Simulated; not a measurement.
# Ca3Pb7Ag2, PBE: a self-consistent calculation at fixed positions

Program: an electronic-structure code (development build), plane waves with its own PAW datasets. The cell is a known structure type with other elements put in, at an estimated volume. It was generated, and needn't be a real material.

## Input

Lengths are in Å, energies in eV and positions fractional. Keys for the starting density, mixing and convergence are left out.

```yaml
crystal:
  lattice:
    - [3.263178, 5.651983, 0.0]
    - [-3.263178, 5.651983, 0.0]
    - [0.0, -3.767989, 10.380476]
  atoms:
    - { symbol: Ca, position: [0.1429, 0.1429, 0.4287] }
    - { symbol: Ca, position: [0.8571, 0.8571, 0.5713] }
    - { symbol: Pb, position: [0.581, 0.581, 0.254] }
    - { symbol: Pb, position: [0.092, 0.581, 0.254] }
    - { symbol: Pb, position: [0.581, 0.092, 0.254] }
    - { symbol: Pb, position: [0.908, 0.419, 0.746] }
    - { symbol: Pb, position: [0.419, 0.419, 0.746] }
    - { symbol: Pb, position: [0.419, 0.908, 0.746] }
    - { symbol: Pb, position: [0.5, 0.5, 0.5] }
    - { symbol: Ca, position: [0.0, 0.0, 0.0] }
    - { symbol: Ag, position: [0.3356, 0.3356, 0.0068] }
    - { symbol: Ag, position: [0.6644, 0.6644, 0.9932] }
kpoints:
  mp_grid: { grid: [3, 3, 2], shift: [0.0, 0.0, 0.5] }
magnetization:
  spin_polarized: false
scf:
  occupations: { method: fermi_dirac }
  lower_state_search: "off"
hamiltonian:
  pseudopotentials: { kind: paw }
  xc: pbe
basis:
  ecutwfc: 420
```

## Result

- Free energy: -103978.5065 eV per cell, -8664.8755 eV per atom (its zero depends on the PAW datasets)
- Energy extrapolated to zero smearing: -103978.4363 eV per cell
- Valence electrons: 166
- k-points at the start of the run: 6
- Spin: not polarised

Electrons near each atom are the smooth valence density's integral over a sphere (radii in Å: Ca 1.40, Pb 1.40, Ag 1.40). The spheres may overlap, only waves up to 11 Å⁻¹ are summed, and the values aren't ionic charges.

| Atom | Electrons |
|---|---|
| Ca 1 | 8.30 |
| Ca 2 | 8.30 |
| Pb 3 | 12.04 |
| Pb 4 | 12.04 |
| Pb 5 | 12.04 |
| Pb 6 | 12.04 |
| Pb 7 | 12.04 |
| Pb 8 | 12.04 |
| Pb 9 | 12.08 |
| Ca 10 | 8.20 |
| Ag 11 | 17.89 |
| Ag 12 | 17.89 |

Long-wave Fourier components of the smooth valence density, as its integral over the cell times exp(-iG·r), in electrons:

| h k l | d, Å | Re | Im |
|---|---|---|---|
| 0 0 1 | 10.380 | 13.9 | 0.00 |
| 1 0 0 | 5.561 | -31.4 | 0.00 |
| 0 1 0 | 5.561 | -31.4 | 0.00 |
| 1 1 -1 | 5.561 | -31.4 | 0.00 |
| 1 0 -1 | 5.313 | -9.36 | 0.00 |
| 0 1 -1 | 5.313 | -9.36 | 0.00 |
| 1 1 0 | 5.313 | -9.33 | 0.00 |
| 0 0 2 | 5.190 | -5.37 | 0.00 |
| 1 0 1 | 4.574 | -3.44 | 0.00 |
| 0 1 1 | 4.574 | -3.44 | 0.00 |
| 1 1 -2 | 4.574 | -3.46 | 0.00 |
| 0 1 -2 | 4.186 | -1.06 | 0.00 |
| 1 0 -2 | 4.186 | -1.06 | 0.00 |
| 1 1 1 | 4.186 | -1.05 | 0.00 |

This state isn't known to be the ground state.
